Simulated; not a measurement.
# Ge4Pt4Se4, PBEsol with spin-orbit coupling: a self-consistent calculation at fixed positions

Program: an electronic-structure code (development build), plane waves with its own PAW datasets. The cell matches entry 2106920 of the Crystallography Open Database, at 1.009 times its volume per atom.

## Input

Lengths are in Å, energies in eV and positions fractional. Keys for the starting density, mixing and convergence are left out.

```yaml
crystal:
  lattice:
    - [6.03333, 0.0, 0.0]
    - [0.0, 6.090503, 0.0]
    - [0.0, 0.0, 6.01026]
  atoms:
    - { symbol: Ge, position: [0.3833, 0.1364, 0.6168] }
    - { symbol: Ge, position: [0.6167, 0.8636, 0.1168] }
    - { symbol: Ge, position: [0.1167, 0.1364, 0.1168] }
    - { symbol: Ge, position: [0.8833, 0.8636, 0.6168] }
    - { symbol: Pt, position: [0.0086, 0.742, 0.0] }
    - { symbol: Pt, position: [0.9914, 0.258, 0.5] }
    - { symbol: Pt, position: [0.4914, 0.742, 0.5] }
    - { symbol: Pt, position: [0.5086, 0.258, 0.0] }
    - { symbol: Se, position: [0.6198, 0.3759, 0.382] }
    - { symbol: Se, position: [0.3802, 0.6241, 0.882] }
    - { symbol: Se, position: [0.8802, 0.3759, 0.882] }
    - { symbol: Se, position: [0.1198, 0.6241, 0.382] }
kpoints:
  mp_grid: { grid: [3, 3, 3], shift: [0.0, 0.5, 0.5] }
magnetization:
  noncollinear: true
  spin_orbit: true
scf:
  occupations: { method: cold, width: 0.0252 }
hamiltonian:
  pseudopotentials: { kind: paw_fr }
  xc: pbesol
basis:
  ecutwfc: 420
```

## Result

- Free energy: -88389.2120 eV per cell, -7365.7677 eV per atom (its zero depends on the PAW datasets)
- Energy extrapolated to zero smearing: -88389.2120 eV per cell
- Valence electrons: 192
- k-points at the start of the run: 8
- Spin: spinor wavefunctions, with every site's spin moment under 0.01 μB

Electrons near each atom are the smooth valence density's integral over a sphere (radii in Å: Ge 1.40, Pt 1.40, Se 1.40). The spheres may overlap, only waves up to 11 Å⁻¹ are summed, and the values aren't ionic charges.

| Atom | Electrons |
|---|---|
| Ge 1 | 12.98 |
| Ge 2 | 12.98 |
| Ge 3 | 12.98 |
| Ge 4 | 12.98 |
| Pt 5 | 17.24 |
| Pt 6 | 17.24 |
| Pt 7 | 17.24 |
| Pt 8 | 17.24 |
| Se 9 | 15.31 |
| Se 10 | 15.31 |
| Se 11 | 15.31 |
| Se 12 | 15.31 |

Long-wave Fourier components of the smooth valence density, as its integral over the cell times exp(-iG·r), in electrons:

| h k l | d, Å | Re | Im |
|---|---|---|---|
| 0 1 0 | 6.090 | -11.0 | 0.00 |
| 1 1 0 | 4.286 | 4.85 | 0.00 |
| 1 -1 0 | 4.286 | -4.85 | 0.00 |
| 1 1 1 | 3.490 | 0.68 | 13.6 |
| 1 1 -1 | 3.490 | -0.68 | 13.6 |
| 1 -1 1 | 3.490 | -0.68 | -13.6 |
| 1 -1 -1 | 3.490 | 0.68 | -13.6 |
| 0 2 0 | 3.045 | -48.8 | 0.00 |
| 2 0 0 | 3.017 | 50.2 | 0.00 |
| 0 0 2 | 3.005 | 51.2 | 4.95 |
| 1 2 0 | 2.719 | -51.9 | 0.00 |
| 1 -2 0 | 2.719 | 51.9 | 0.00 |
| 2 1 0 | 2.703 | -1.23 | 0.00 |
| 2 -1 0 | 2.703 | -1.23 | 0.00 |

This state isn't known to be the ground state.
